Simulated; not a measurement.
# SCa, a composed functional: a self-consistent calculation at fixed positions

Program: an electronic-structure code (development build), plane waves with its own PAW datasets. The cell is a known structure type with other elements put in, at an estimated volume. It was generated, and needn't be a real material.

## Input

Lengths are in Å, energies in eV and positions fractional. Keys for the starting density, mixing and convergence are left out.

```yaml
crystal:
  lattice:
    - [0.0, 2.771397, 2.771397]
    - [2.771397, 0.0, 2.771397]
    - [2.771397, 2.771397, 0.0]
  atoms:
    - { symbol: S, position: [0.0, 0.0, 0.0] }
    - { symbol: Ca, position: [0.5, 0.5, 0.5] }
kpoints:
  mp_grid: { grid: [6, 6, 6], shift: [0.0, 0.0, 0.0] }
magnetization:
  spin_polarized: false
scf:
  occupations: { method: gaussian, width: 0.0391 }
  lower_state_search: "off"
hamiltonian:
  pseudopotentials: { kind: paw }
  xc: { exchange: { b88: 0.6, slater: 0.4 }, correlation: pbesol }
basis:
  ecutwfc: 420
```

## Result

- Free energy: -2688.4096 eV per cell, -1344.2048 eV per atom (its zero depends on the PAW datasets)
- Energy extrapolated to zero smearing: -2688.4096 eV per cell
- Valence electrons: 16
- k-points at the start of the run: 16
- Spin: not polarised

Electrons near each atom are the smooth valence density's integral over a sphere (radii in Å: S 1.32, Ca 1.40). The spheres may overlap, only waves up to 11 Å⁻¹ are summed, and the values aren't ionic charges.

| Atom | Electrons |
|---|---|
| S 1 | 5.42 |
| Ca 2 | 8.56 |

Long-wave Fourier components of the smooth valence density, as its integral over the cell times exp(-iG·r), in electrons:

| h k l | d, Å | Re | Im |
|---|---|---|---|
| 0 0 1 | 3.200 | -2.93 | 0.00 |
| 0 1 0 | 3.200 | -2.93 | 0.00 |
| 1 0 0 | 3.200 | -2.93 | 0.00 |
| 1 1 1 | 3.200 | -2.93 | 0.00 |
| 0 1 1 | 2.771 | 7.57 | 0.00 |
| 1 0 1 | 2.771 | 7.57 | 0.00 |
| 1 1 0 | 2.771 | 7.57 | 0.00 |
| 0 1 -1 | 1.960 | 4.16 | 0.00 |
| 1 0 -1 | 1.960 | 4.16 | 0.00 |
| 1 1 2 | 1.960 | 4.16 | 0.00 |
| 1 2 1 | 1.960 | 4.16 | 0.00 |
| 1 -1 0 | 1.960 | 4.16 | 0.00 |
| 2 1 1 | 1.960 | 4.16 | 0.00 |
| 1 1 -1 | 1.671 | -2.42 | 0.00 |

This state isn't known to be the ground state.
